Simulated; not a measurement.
# Nd2Sr2P2, a composed functional: a self-consistent calculation at fixed positions

Program: an electronic-structure code (development build), plane waves with its own PAW datasets. The cell is a known structure type with other elements put in, then strained and with its atoms displaced. It was generated, and needn't be a real material.

## Input

Lengths are in Å, energies in eV and positions fractional. Keys for the starting density, mixing and convergence are left out.

```yaml
crystal:
  lattice:
    - [2.32912, 4.079466, -0.003316]
    - [-2.343049, 4.087507, -0.00604]
    - [0.004956, -0.009828, 8.518341]
  atoms:
    - { symbol: Nd, position: [0.972222, 0.005718, 0.494877] }
    - { symbol: Nd, position: [0.007132, 0.026303, 0.996245] }
    - { symbol: Sr, position: [0.673961, 0.67941, 0.75572] }
    - { symbol: Sr, position: [0.327941, 0.338873, 0.260227] }
    - { symbol: P, position: [0.349233, 0.325627, 0.752134] }
    - { symbol: P, position: [0.668101, 0.646173, 0.2455] }
kpoints:
  mp_grid: { grid: [5, 5, 2], shift: [0.0, 0.0, 0.5] }
magnetization:
  spin_polarized: false
scf:
  occupations: { method: fermi_dirac }
  lower_state_search: "off"
hamiltonian:
  pseudopotentials: { kind: paw }
  xc: { exchange: { rpbe: 0.62, b88: 0.38 }, correlation: vwn5 }
basis:
  ecutwfc: 420
```

## Result

- Free energy: -23573.9867 eV per cell, -3928.9978 eV per atom (its zero depends on the PAW datasets)
- Energy extrapolated to zero smearing: -23573.4667 eV per cell
- Valence electrons: 58
- k-points at the start of the run: 25
- Spin: not polarised

Electrons near each atom are the smooth valence density's integral over a sphere (radii in Å: Nd 1.40, Sr 1.40, P 1.39). The spheres may overlap, only waves up to 11 Å⁻¹ are summed, and the values aren't ionic charges.

| Atom | Electrons |
|---|---|
| Nd 1 | 11.63 |
| Nd 2 | 11.62 |
| Sr 3 | 8.35 |
| Sr 4 | 8.35 |
| P 5 | 4.60 |
| P 6 | 4.60 |

Long-wave Fourier components of the smooth valence density, as its integral over the cell times exp(-iG·r), in electrons:

| h k l | d, Å | Re | Im |
|---|---|---|---|
| 0 0 1 | 8.518 | -0.06 | -0.09 |
| 0 0 2 | 4.259 | -0.97 | 2.25 |
| 1 1 0 | 4.083 | 8.09 | -0.28 |
| 0 1 0 | 4.061 | 8.46 | -1.76 |
| 1 0 0 | 4.049 | 8.56 | 1.38 |
| 1 1 -1 | 3.686 | -4.77 | -2.54 |
| 1 1 1 | 3.679 | 4.60 | -4.26 |
| 0 1 -1 | 3.669 | 5.37 | -1.47 |
| 0 1 1 | 3.663 | -5.50 | 0.38 |
| 1 0 -1 | 3.657 | 5.65 | -0.99 |
| 1 0 1 | 3.657 | -5.37 | -1.53 |
| 1 1 -2 | 2.951 | 19.6 | -0.95 |
| 1 1 2 | 2.944 | 18.8 | -0.45 |
| 0 1 -2 | 2.942 | 18.7 | -1.70 |

This state isn't known to be the ground state.
